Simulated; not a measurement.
# CoN6C6H3, PBE: a self-consistent calculation at fixed positions

Program: an electronic-structure code (development build), plane waves with its own PAW datasets. The cell is disordered. It was generated, and needn't be a real material.

## Input

Lengths are in Å, energies in eV and positions fractional. Keys for the starting density, mixing and convergence are left out.

```yaml
crystal:
  lattice:
    - [4.562697, 0.458638, 0.352631]
    - [-0.658725, 6.421391, -0.85998]
    - [-2.631382, 2.108023, 6.577569]
  atoms:
    - { symbol: Co, position: [0.070515, 0.589059, 0.662216] }
    - { symbol: "N", position: [0.39849, 0.142772, 0.87569] }
    - { symbol: "N", position: [0.474785, 0.687452, 0.31125] }
    - { symbol: "N", position: [0.028406, 0.071572, 0.450241] }
    - { symbol: "N", position: [0.50334, 0.897636, 0.538836] }
    - { symbol: "N", position: [0.824213, 0.416791, 0.339195] }
    - { symbol: "N", position: [0.777695, 0.333194, 0.040092] }
    - { symbol: C, position: [0.945046, 0.971897, 0.763498] }
    - { symbol: C, position: [0.591791, 0.272169, 0.602621] }
    - { symbol: C, position: [0.712142, 0.706782, 0.956156] }
    - { symbol: C, position: [0.29259, 0.350526, 0.268309] }
    - { symbol: C, position: [0.959486, 0.788439, 0.266806] }
    - { symbol: C, position: [0.558257, 0.052778, 0.219469] }
    - { symbol: H, position: [0.263725, 0.751083, 0.94616] }
    - { symbol: H, position: [0.974657, 0.249813, 0.852399] }
    - { symbol: H, position: [0.079228, 0.092308, 0.180978] }
kpoints:
  mp_grid: { grid: [4, 3, 3], shift: [0.5, 0.5, 0.5] }
magnetization:
  spin_polarized: false
scf:
  occupations: { method: fermi_dirac }
  lower_state_search: "off"
hamiltonian:
  pseudopotentials: { kind: paw }
  xc: pbe
basis:
  ecutwfc: 420
```

## Result

- Free energy: -8917.6351 eV per cell, -557.3522 eV per atom (its zero depends on the PAW datasets)
- Energy extrapolated to zero smearing: -8917.3738 eV per cell
- Valence electrons: 74
- k-points at the start of the run: 18
- Spin: not polarised

Electrons near each atom are the smooth valence density's integral over a sphere (radii in Å: Co 1.39, N 1.02, C 1.06, H 0.66). The spheres may overlap, only waves up to 11 Å⁻¹ are summed, and the values aren't ionic charges.

| Atom | Electrons |
|---|---|
| Co 1 | 15.58 |
| N 2 | 4.11 |
| N 3 | 4.11 |
| N 4 | 4.10 |
| N 5 | 4.09 |
| N 6 | 4.11 |
| N 7 | 4.12 |
| C 8 | 2.91 |
| C 9 | 2.86 |
| C 10 | 2.86 |
| C 11 | 2.86 |
| C 12 | 2.90 |
| C 13 | 2.87 |
| H 14 | 0.43 |
| H 15 | 0.41 |
| H 16 | 0.41 |

Long-wave Fourier components of the smooth valence density, as the integral over the cell of the density times exp(-iG·r), in electrons:

| h k l | d, Å | Re | Im |
|---|---|---|---|
| 0 0 1 | 6.995 | -11.0 | 3.45 |
| 0 1 0 | 6.375 | -5.83 | 2.99 |
| 0 1 1 | 5.277 | -1.83 | -9.74 |
| 1 0 0 | 4.442 | 8.43 | 1.15 |
| 0 1 -1 | 4.297 | 7.25 | -1.90 |
| 1 0 -1 | 4.286 | -12.5 | -4.71 |
| 1 1 0 | 3.717 | -6.82 | 5.76 |
| 1 -1 -1 | 3.705 | 2.34 | 6.08 |
| 1 -1 0 | 3.576 | -13.6 | -4.12 |
| 0 0 2 | 3.497 | -7.62 | -3.85 |
| 1 1 -1 | 3.425 | 13.4 | 3.09 |
| 1 0 1 | 3.374 | -0.05 | 14.1 |
| 0 1 2 | 3.369 | 11.0 | 4.09 |
| 0 2 0 | 3.188 | 1.65 | -9.22 |

This state isn't known to be the ground state. Spin polarisation was switched off, and a magnetic state may lie much lower.
